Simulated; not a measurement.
# Bi4Cu4, PBE +U with spin-orbit coupling: a self-consistent calculation at fixed positions

Program: an electronic-structure code (development build), plane waves with its own PAW datasets. The cell is strained, with displaced atoms. It was generated, and needn't be a real material.

## Input

Lengths are in Å, energies in eV and positions fractional. Keys for the starting density, mixing and convergence are left out.

```yaml
crystal:
  lattice:
    - [5.23264, -0.015, 0.01409]
    - [-0.01223, 4.238859, 0.000761]
    - [0.02136, 0.001415, 7.897931]
  atoms:
    - { symbol: Bi, position: [0.251005, 0.529102, 0.18897] }
    - { symbol: Bi, position: [0.740033, 0.512972, 0.790913] }
    - { symbol: Cu, position: [0.280779, 0.009107, 0.365144], spin: 1, spin_axis: [0.0027, 0.00018, 1.0] }
    - { symbol: Cu, position: [0.744289, 0.997736, 0.569865], spin: 1, spin_axis: [0.0027, 0.00018, 1.0] }
    - { symbol: Bi, position: [0.252682, 0.96906, 0.733634] }
    - { symbol: Bi, position: [0.752977, 0.007459, 0.239938] }
    - { symbol: Cu, position: [0.026192, 0.459849, 0.507731], spin: 1, spin_axis: [0.0027, 0.00018, 1.0] }
    - { symbol: Cu, position: [0.52416, 0.532524, 0.514362], spin: 1, spin_axis: [0.0027, 0.00018, 1.0] }
kpoints:
  mp_grid: { grid: [4, 4, 3], shift: [0.0, 0.0, 0.0] }
magnetization:
  noncollinear: true
  spin_orbit: true
scf:
  occupations: { method: fermi_dirac }
hamiltonian:
  pseudopotentials: { kind: paw_fr }
  xc: pbe
  hubbard:
    projectors: all-electron-ortho-atomic
    sites: [{ species: Cu, l: d, u_eff: 4.99 }]
basis:
  ecutwfc: 420
```

## Result

- Free energy: -76252.3988 eV per cell, -9531.5499 eV per atom (its zero depends on the PAW datasets)
- Energy extrapolated to zero smearing: -76252.3503 eV per cell
- Valence electrons: 136
- k-points at the start of the run: 48
- Spin: spinor wavefunctions, with every site's spin moment under 0.01 μB

Electrons near each atom are the smooth valence density's integral over a sphere (radii in Å: Bi 1.40, Cu 1.40). The spheres may overlap, only waves up to 11 Å⁻¹ are summed, and the values aren't ionic charges.

| Atom | Electrons |
|---|---|
| Bi 1 | 12.98 |
| Bi 2 | 12.99 |
| Cu 3 | 18.77 |
| Cu 4 | 18.80 |
| Bi 5 | 12.84 |
| Bi 6 | 12.88 |
| Cu 7 | 18.62 |
| Cu 8 | 18.78 |

Eigenvalues of the Hubbard occupation matrices (spin and orbital together):

- Cu 3 3d: 0.97 0.97 0.98 0.98 0.99 0.99 0.99 0.99 0.99 0.99
- Cu 4 3d: 0.98 0.98 0.98 0.98 0.98 0.98 0.99 0.99 0.99 0.99
- Cu 7 3d: 0.97 0.97 0.99 0.99 0.99 0.99 0.99 0.99 0.99 0.99
- Cu 8 3d: 0.97 0.97 0.98 0.98 0.99 0.99 0.99 0.99 0.99 0.99

Long-wave Fourier components of the smooth valence density, as the integral over the cell of the density times exp(-iG·r), in electrons:

| h k l | d, Å | Re | Im |
|---|---|---|---|
| 0 0 1 | 7.898 | -56.9 | -2.89 |
| 1 0 0 | 5.232 | -4.76 | 0.07 |
| 1 0 1 | 4.373 | -15.9 | -3.06 |
| 1 0 -1 | 4.351 | 20.8 | -4.02 |
| 0 1 0 | 4.239 | 0.81 | 2.84 |
| 0 0 2 | 3.949 | 4.49 | -6.24 |
| 0 1 1 | 3.736 | -2.72 | -6.23 |
| 0 1 -1 | 3.734 | 1.91 | 9.79 |
| 1 -1 0 | 3.303 | -3.46 | 7.24 |
| 1 1 0 | 3.284 | -1.87 | -6.21 |
| 1 0 2 | 3.160 | 16.3 | 8.41 |
| 1 0 -2 | 3.144 | -15.0 | 11.2 |
| 1 -1 1 | 3.051 | 13.7 | -5.13 |
| 1 -1 -1 | 3.044 | -13.0 | -11.2 |

This state isn't known to be the ground state.
